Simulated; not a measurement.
# MgRh6As3, PBE: a self-consistent calculation at fixed positions

Program: an electronic-structure code (development build), plane waves with its own PAW datasets. The cell is a crystal's, with a point defect. It was generated, and needn't be a real material.

## Input

Lengths are in Å, energies in eV and positions fractional. Keys for the starting density, mixing and convergence are left out.

```yaml
crystal:
  lattice:
    - [3.655762, 6.3197, -0.108612]
    - [-3.697978, 6.344074, 0.143414]
    - [-0.125198, 0.009982, 3.700707]
  atoms:
    - { symbol: Mg, position: [0.003339, 0.996894, 0.972598] }
    - { symbol: Rh, position: [0.540471, 0.93458, 0.988675] }
    - { symbol: Rh, position: [0.928746, 0.507691, 0.97595] }
    - { symbol: Rh, position: [0.513188, 0.519, 0.961784] }
    - { symbol: Rh, position: [0.20172, 0.586533, 0.49296] }
    - { symbol: Rh, position: [0.615463, 0.193431, 0.451512] }
    - { symbol: Rh, position: [0.19883, 0.212781, 0.479242] }
    - { symbol: As, position: [0.32853, 0.348196, 0.984122] }
    - { symbol: As, position: [0.841548, 0.367755, 0.524255] }
    - { symbol: As, position: [0.354135, 0.81956, 0.514743] }
kpoints:
  mp_grid: { grid: [3, 3, 5], shift: [0.0, 0.5, 0.0] }
magnetization:
  spin_polarized: false
scf:
  occupations: { method: fermi_dirac }
  lower_state_search: "off"
hamiltonian:
  pseudopotentials: { kind: paw }
  xc: pbe
basis:
  ecutwfc: 420
```

## Result

- Free energy: -54910.4436 eV per cell, -5491.0444 eV per atom (its zero depends on the PAW datasets)
- Energy extrapolated to zero smearing: -54910.3048 eV per cell
- Valence electrons: 157
- k-points at the start of the run: 23
- Spin: not polarised

Electrons near each atom are the smooth valence density's integral over a sphere (radii in Å: Mg 1.40, Rh 1.40, As 1.40). The spheres may overlap, only waves up to 11 Å⁻¹ are summed, and the values aren't ionic charges.

| Atom | Electrons |
|---|---|
| Mg 1 | 8.76 |
| Rh 2 | 16.02 |
| Rh 3 | 16.40 |
| Rh 4 | 16.46 |
| Rh 5 | 16.46 |
| Rh 6 | 16.24 |
| Rh 7 | 16.56 |
| As 8 | 14.95 |
| As 9 | 14.62 |
| As 10 | 14.26 |

Long-wave Fourier components of the smooth valence density, as its integral over the cell times exp(-iG·r), in electrons:

| h k l | d, Å | Re | Im |
|---|---|---|---|
| 0 1 0 | 6.369 | -22.8 | -21.1 |
| 1 0 0 | 6.333 | -16.5 | -18.5 |
| 1 1 0 | 6.332 | -5.34 | -3.33 |
| 0 0 1 | 3.694 | -3.55 | 5.04 |
| 1 -1 0 | 3.671 | -19.3 | 7.36 |
| 1 2 0 | 3.669 | 4.24 | 5.35 |
| 2 1 0 | 3.649 | 2.45 | -6.12 |
| 0 1 1 | 3.284 | -8.90 | 6.66 |
| 1 0 -1 | 3.272 | -7.49 | 12.2 |
| 1 1 1 | 3.198 | -6.93 | 6.86 |
| 0 2 0 | 3.184 | 12.6 | 10.6 |
| 1 1 -1 | 3.184 | -18.2 | 3.29 |
| 2 0 0 | 3.167 | 5.52 | 5.14 |
| 2 2 0 | 3.166 | 1.38 | 8.18 |

This state isn't known to be the ground state.
